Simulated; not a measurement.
# Ti2Ru4Si4, HSE06: a self-consistent calculation at fixed positions

Program: an electronic-structure code (development build), plane waves with its own PAW datasets. The cell is a known structure type with other elements put in, at an estimated volume. It was generated, and needn't be a real material.

## Input

Lengths are in Å, energies in eV and positions fractional. Keys for the starting density, mixing and convergence are left out.

```yaml
crystal:
  lattice:
    - [3.948069, 0.0, 0.0]
    - [0.0, 3.948069, 0.0]
    - [0.0, 0.0, 9.475946]
  atoms:
    - { symbol: Ti, position: [0.25, 0.25, 0.7474] }
    - { symbol: Ti, position: [0.75, 0.75, 0.2526] }
    - { symbol: Ru, position: [0.25, 0.25, 0.3724] }
    - { symbol: Ru, position: [0.75, 0.75, 0.6276] }
    - { symbol: Si, position: [0.75, 0.25, 0.5] }
    - { symbol: Si, position: [0.25, 0.75, 0.5] }
    - { symbol: Si, position: [0.25, 0.25, 0.1328] }
    - { symbol: Si, position: [0.75, 0.75, 0.8672] }
    - { symbol: Ru, position: [0.75, 0.25, 0.0] }
    - { symbol: Ru, position: [0.25, 0.75, 0.0] }
kpoints:
  mp_grid: { grid: [3, 3, 1], shift: [0, 0, 0] }
magnetization:
  spin_polarized: false
scf:
  occupations: { method: fermi_dirac }
hamiltonian:
  pseudopotentials: { kind: paw }
  xc: hse06
basis:
  ecutwfc: 420
```

## Result

The hybrid ran on the mesh above. Its free energy and density were then corrected to a 5×5×2 mesh, by adding the change that a PBE run showed between the two meshes.

- Free energy: -31069.6414 eV per cell, -3106.9641 eV per atom (its zero depends on the PAW datasets)
- Valence electrons: 104
- k-points at the start of the run: 3
- Spin: not polarised

Electrons near each atom are the smooth valence density's integral over a sphere (radii in Å: Ti 1.40, Ru 1.40, Si 1.40). The spheres may overlap, only waves up to 11 Å⁻¹ are summed, and the values aren't ionic charges.

| Atom | Electrons |
|---|---|
| Ti 1 | 10.49 |
| Ti 2 | 10.49 |
| Ru 3 | 15.89 |
| Ru 4 | 15.89 |
| Si 5 | 4.14 |
| Si 6 | 4.14 |
| Si 7 | 4.30 |
| Si 8 | 4.30 |
| Ru 9 | 15.63 |
| Ru 10 | 15.63 |

Long-wave Fourier components of the smooth valence density, as its integral over the cell times exp(-iG·r), in electrons:

| h k l | d, Å | Re | Im |
|---|---|---|---|
| 0 0 1 | 9.476 | 6.59 | 0.00 |
| 0 0 2 | 4.738 | 10.5 | 0.00 |
| 0 1 1 | 3.644 | -2.38 | 0.00 |
| 0 1 -1 | 3.644 | 2.38 | 0.00 |
| 1 0 1 | 3.644 | -2.38 | 0.00 |
| 1 0 -1 | 3.644 | 2.38 | 0.00 |
| 0 0 3 | 3.159 | 31.7 | 0.00 |
| 0 1 2 | 3.033 | 17.0 | 0.00 |
| 0 1 -2 | 3.033 | -17.0 | 0.00 |
| 1 0 2 | 3.033 | 17.0 | 0.00 |
| 1 0 -2 | 3.033 | -17.0 | 0.00 |
| 1 1 0 | 2.792 | -13.6 | 0.00 |
| 1 -1 0 | 2.792 | 13.6 | 0.00 |
| 1 1 1 | 2.678 | 27.0 | 0.00 |

This state isn't known to be the ground state.
